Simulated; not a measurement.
# Au2Cr2S4, a composed functional: a self-consistent calculation at fixed positions

Program: an electronic-structure code (development build), plane waves with its own PAW datasets. The cell matches entry 1510099 of the Crystallography Open Database, at 1.021 times its volume per atom.

## Input

Lengths are in Å, energies in eV and positions fractional. Keys for the starting density, mixing and convergence are left out.

```yaml
crystal:
  lattice:
    - [0.0, 2.02434878, 14.40722126]
    - [3.50628686, 0.0, 0.0]
    - [0.0, -2.02435884, 7.20361063]
  atoms:
    - { symbol: Au, position: [0.33275, 0.49995, 0.8327] }
    - { symbol: Au, position: [0.83275, 0.99995, 0.8327] }
    - { symbol: Cr, position: [0.3333, 0.0, 0.3333], spin: 3.0 }
    - { symbol: Cr, position: [0.8333, 0.5, 0.3333], spin: -3.0 }
    - { symbol: S, position: [0.44035, 0.49995, 0.9403] }
    - { symbol: S, position: [0.94035, 0.99995, 0.9403] }
    - { symbol: S, position: [0.22535, 0.49995, 0.7253] }
    - { symbol: S, position: [0.72535, 0.99995, 0.7253] }
kpoints:
  mp_grid: { grid: [3, 5, 6], shift: [0.0, 0.5, 0.0] }
magnetization:
  spin_polarized: true
scf:
  occupations: { method: fermi_dirac }
hamiltonian:
  pseudopotentials: { kind: paw }
  xc: { exchange: { rpbe: 0.42, pbe: 0.58 }, correlation: pbe }
basis:
  ecutwfc: 420
```

## Result

- Free energy: -36688.1722 eV per cell, -4586.0215 eV per atom (its zero depends on the PAW datasets)
- Energy extrapolated to zero smearing: -36688.1708 eV per cell
- Valence electrons: 90
- k-points at the start of the run: 46
- Spin: collinear
- Total spin moment of the cell: about 0.0 μB

Electrons near each atom are the smooth valence density's integral over a sphere (radii in Å: Au 1.40, Cr 1.40, S 1.32). The spheres may overlap, only waves up to 11 Å⁻¹ are summed, and the values aren't ionic charges. The spin moments are the program's own, from other spheres that don't overlap.

| Atom | Electrons | Spin moment, μB |
|---|---|---|
| Au 1 | 17.86 | -0.01 |
| Au 2 | 17.86 | 0.01 |
| Cr 3 | 13.48 | 2.55 |
| Cr 4 | 13.48 | -2.55 |
| S 5 | 5.53 | -0.01 |
| S 6 | 5.53 | 0.01 |
| S 7 | 5.55 | -0.01 |
| S 8 | 5.55 | 0.01 |

Long-wave Fourier components of the smooth valence density, as its integral over the cell times exp(-iG·r), in electrons:

| h k l | d, Å | Re | Im |
|---|---|---|---|
| 2 0 1 | 7.204 | 0.15 | -0.29 |
| 4 0 2 | 3.602 | 39.4 | 0.48 |
| 0 0 1 | 3.007 | 6.29 | 11.1 |
| 1 1 0 | 3.007 | 6.30 | 11.1 |
| 1 -1 0 | 3.007 | 6.32 | 11.1 |
| 1 1 1 | 2.923 | -21.8 | 37.4 |
| 1 -1 1 | 2.923 | -21.8 | 37.4 |
| 2 0 0 | 2.923 | -21.8 | 37.4 |
| 2 0 2 | 2.647 | -15.0 | -26.4 |
| 3 1 1 | 2.647 | -15.0 | -26.4 |
| 3 -1 1 | 2.647 | -15.0 | -26.4 |
| 3 1 2 | 2.485 | -1.65 | 3.35 |
| 3 -1 2 | 2.485 | -1.66 | 3.35 |
| 4 0 1 | 2.485 | -1.66 | 3.35 |

This state isn't known to be the ground state.
